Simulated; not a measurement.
# Mn2TmFe2, r2SCAN: a self-consistent calculation at fixed positions

Program: an electronic-structure code (development build), plane waves with its own PAW datasets. The cell is a known structure type with other elements put in, at an estimated volume. It was generated, and needn't be a real material.

## Input

Lengths are in Å, energies in eV and positions fractional. Keys for the starting density, mixing and convergence are left out.

```yaml
crystal:
  lattice:
    - [0.0, 3.833204, 0.0]
    - [3.833204, 0.0, 0.0]
    - [1.916602, 1.916602, -5.080768]
  atoms:
    - { symbol: Mn, position: [0.375, 0.375, 0.25] }
    - { symbol: Mn, position: [0.625, 0.625, 0.75] }
    - { symbol: Tm, position: [0.0, 0.0, 0.0] }
    - { symbol: Fe, position: [0.75, 0.25, 0.5] }
    - { symbol: Fe, position: [0.25, 0.75, 0.5] }
kpoints:
  mp_grid: { grid: [5, 5, 4], shift: [0.5, 0.5, 0.5] }
magnetization:
  spin_polarized: false
scf:
  occupations: { method: fermi_dirac, width: 0.0241 }
hamiltonian:
  pseudopotentials: { kind: paw }
  xc: r2scan
basis:
  ecutwfc: 500
```

## Result

- Free energy: -29698.1333 eV per cell, -5939.6267 eV per atom (its zero depends on the PAW datasets)
- Energy extrapolated to zero smearing: -29698.1103 eV per cell
- Valence electrons: 85
- k-points at the start of the run: 50 (the crystal's symmetry wasn't imposed)
- Spin: not polarised

Electrons near each atom are the smooth valence density's integral over a sphere (radii in Å: Mn 1.40, Tm 1.40, Fe 1.40). The spheres may overlap, only waves up to 11 Å⁻¹ are summed, and the values aren't ionic charges.

| Atom | Electrons |
|---|---|
| Mn 1 | 14.94 |
| Mn 2 | 14.94 |
| Tm 3 | 20.91 |
| Fe 4 | 16.12 |
| Fe 5 | 16.12 |

Long-wave Fourier components of the smooth valence density, as its integral over the cell times exp(-iG·r), in electrons:

| h k l | d, Å | Re | Im |
|---|---|---|---|
| 0 0 1 | 5.081 | -8.47 | 0.00 |
| 0 1 0 | 3.587 | 1.04 | 0.00 |
| 0 1 1 | 3.587 | 1.04 | 0.00 |
| 1 0 0 | 3.587 | 1.04 | 0.00 |
| 1 0 1 | 3.587 | 1.04 | 0.00 |
| 1 1 1 | 2.711 | 12.7 | 0.00 |
| 1 -1 0 | 2.711 | 12.7 | 0.00 |
| 0 0 2 | 2.540 | 16.2 | 0.00 |
| 0 1 2 | 2.538 | 27.2 | 0.00 |
| 0 1 -1 | 2.538 | 27.2 | 0.00 |
| 1 0 2 | 2.538 | 27.2 | 0.00 |
| 1 0 -1 | 2.538 | 27.2 | 0.00 |
| 1 1 0 | 2.392 | 33.1 | 0.00 |
| 1 1 2 | 2.392 | 33.1 | 0.00 |

This state isn't known to be the ground state.
